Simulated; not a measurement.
# CaIr3, HSE06: a self-consistent calculation at fixed positions

Program: an electronic-structure code (development build), plane waves with its own PAW datasets. The cell is a known structure type with other elements put in, at an estimated volume. It was generated, and needn't be a real material.

## Input

Lengths are in Å, energies in eV and positions fractional. Keys for the starting density, mixing and convergence are left out.

```yaml
crystal:
  lattice:
    - [4.160895, 0.0, 0.0]
    - [0.0, 4.160895, 0.0]
    - [0.0, 0.0, 4.160895]
  atoms:
    - { symbol: Ca, position: [0.0, 0.0, 0.0] }
    - { symbol: Ir, position: [0.0, 0.5, 0.5] }
    - { symbol: Ir, position: [0.5, 0.0, 0.5] }
    - { symbol: Ir, position: [0.5, 0.5, 0.0] }
kpoints:
  mp_grid: { grid: [3, 3, 3], shift: [0, 0, 0] }
magnetization:
  spin_polarized: false
scf:
  occupations: { method: fermi_dirac }
hamiltonian:
  pseudopotentials: { kind: paw }
  xc: hse06
basis:
  ecutwfc: 420
```

## Result

The hybrid ran on the mesh above. Its free energy and density were then corrected to a 4×4×4 mesh, by adding the change that a PBE run showed between the two meshes.

- Free energy: -37627.1898 eV per cell, -9406.7974 eV per atom (its zero depends on the PAW datasets)
- Valence electrons: 61
- k-points at the start of the run: 4
- Spin: not polarised

Electrons near each atom are the smooth valence density's integral over a sphere (radii in Å: Ca 1.40, Ir 1.40). The spheres may overlap, only waves up to 11 Å⁻¹ are summed, and the values aren't ionic charges.

| Atom | Electrons |
|---|---|
| Ca 1 | 8.77 |
| Ir 2 | 15.74 |
| Ir 3 | 15.74 |
| Ir 4 | 15.74 |

Long-wave Fourier components of the smooth valence density, as its integral over the cell times exp(-iG·r), in electrons:

| h k l | d, Å | Re | Im |
|---|---|---|---|
| 0 0 1 | 4.161 | -5.55 | 0.00 |
| 0 1 0 | 4.161 | -5.55 | 0.00 |
| 1 0 0 | 4.161 | -5.55 | 0.00 |
| 0 1 1 | 2.942 | -4.19 | 0.00 |
| 0 1 -1 | 2.942 | -4.19 | 0.00 |
| 1 0 1 | 2.942 | -4.19 | 0.00 |
| 1 0 -1 | 2.942 | -4.19 | 0.00 |
| 1 1 0 | 2.942 | -4.19 | 0.00 |
| 1 -1 0 | 2.942 | -4.19 | 0.00 |
| 1 1 1 | 2.402 | 27.3 | 0.00 |
| 1 1 -1 | 2.402 | 27.3 | 0.00 |
| 1 -1 1 | 2.402 | 27.3 | 0.00 |
| 1 -1 -1 | 2.402 | 27.3 | 0.00 |
| 0 0 2 | 2.080 | 22.0 | 0.00 |

This state isn't known to be the ground state.
